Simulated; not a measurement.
# CuVO3, a composed functional: a self-consistent calculation at fixed positions

Program: an electronic-structure code (development build), plane waves with its own PAW datasets. The cell is a crystal's, with a point defect. It was generated, and needn't be a real material.

## Input

Lengths are in Å, energies in eV and positions fractional. Keys for the starting density, mixing and convergence are left out.

```yaml
crystal:
  lattice:
    - [3.382113, 0.012926, -0.018418]
    - [0.012926, 3.363089, -0.009428]
    - [-0.019158, -0.009807, 3.506353]
  atoms:
    - { symbol: Cu, position: [0.00901, 0.005498, 0.994338], spin: 1.0 }
    - { symbol: V, position: [0.46845, 0.495721, 0.501449], spin: 2.0 }
    - { symbol: O, position: [0.013537, 0.975439, 0.498361] }
    - { symbol: O, position: [0.517272, 0.985953, 0.940838] }
    - { symbol: O, position: [0.98059, 0.509008, 0.000988] }
kpoints:
  mp_grid: { grid: [3, 3, 3], shift: [0, 0, 0] }
magnetization:
  spin_polarized: true
scf:
  occupations: { method: methfessel_paxton, width: 0.0555 }
hamiltonian:
  pseudopotentials: { kind: paw }
  xc:
    exchange: hjs_pbesol
    correlation: pbesol
    exx: { coeff: 0.317, omega: 0.152 }
basis:
  ecutwfc: 420
```

## Result

The hybrid ran on the mesh above. Its free energy and density were then corrected to a 5×5×5 mesh, by adding the change that a PBEsol run showed between the two meshes.

- Free energy: -11177.1420 eV per cell, -2235.4284 eV per atom (its zero depends on the PAW datasets)
- Valence electrons: 50
- k-points at the start of the run: 14
- Spin: collinear
- Total spin moment of the cell: about 2.0 μB

Electrons near each atom are the smooth valence density's integral over a sphere (radii in Å: Cu 1.40, V 1.40, O 0.95). The spheres may overlap, only waves up to 11 Å⁻¹ are summed, and the values aren't ionic charges. The spin moments are the program's own, from other spheres that don't overlap.

| Atom | Electrons | Spin moment, μB |
|---|---|---|
| Cu 1 | 22.96 | -0.10 |
| V 2 | 11.64 | 1.92 |
| O 3 | 5.89 | 0.02 |
| O 4 | 5.95 | -0.04 |
| O 5 | 5.98 | -0.03 |

Long-wave Fourier components of the smooth valence density, as the integral over the cell of the density times exp(-iG·r), in electrons:

| h k l | d, Å | Re | Im |
|---|---|---|---|
| 0 0 1 | 3.506 | 10.8 | 2.34 |
| 1 0 0 | 3.382 | 11.2 | -1.93 |
| 0 1 0 | 3.363 | 11.0 | 0.69 |
| 1 0 -1 | 2.447 | 16.3 | 2.95 |
| 0 1 -1 | 2.434 | 15.8 | -2.09 |
| 1 0 1 | 2.421 | 16.0 | 0.74 |
| 0 1 1 | 2.420 | 15.6 | 1.39 |
| 1 1 0 | 2.394 | 15.6 | 0.44 |
| 1 -1 0 | 2.376 | 15.7 | 0.09 |
| 1 1 -1 | 1.988 | -3.13 | -1.98 |
| 1 -1 -1 | 1.970 | -2.71 | 0.14 |
| 1 1 1 | 1.966 | -3.04 | -3.27 |
| 1 -1 1 | 1.963 | -3.11 | -1.11 |
| 0 0 2 | 1.753 | 21.8 | 2.31 |

This state isn't known to be the ground state. The atoms' spin moments are those before the correction to the finer mesh. A hybrid can settle in a wrong state on a partly filled d or f shell, so these values are doubtful.
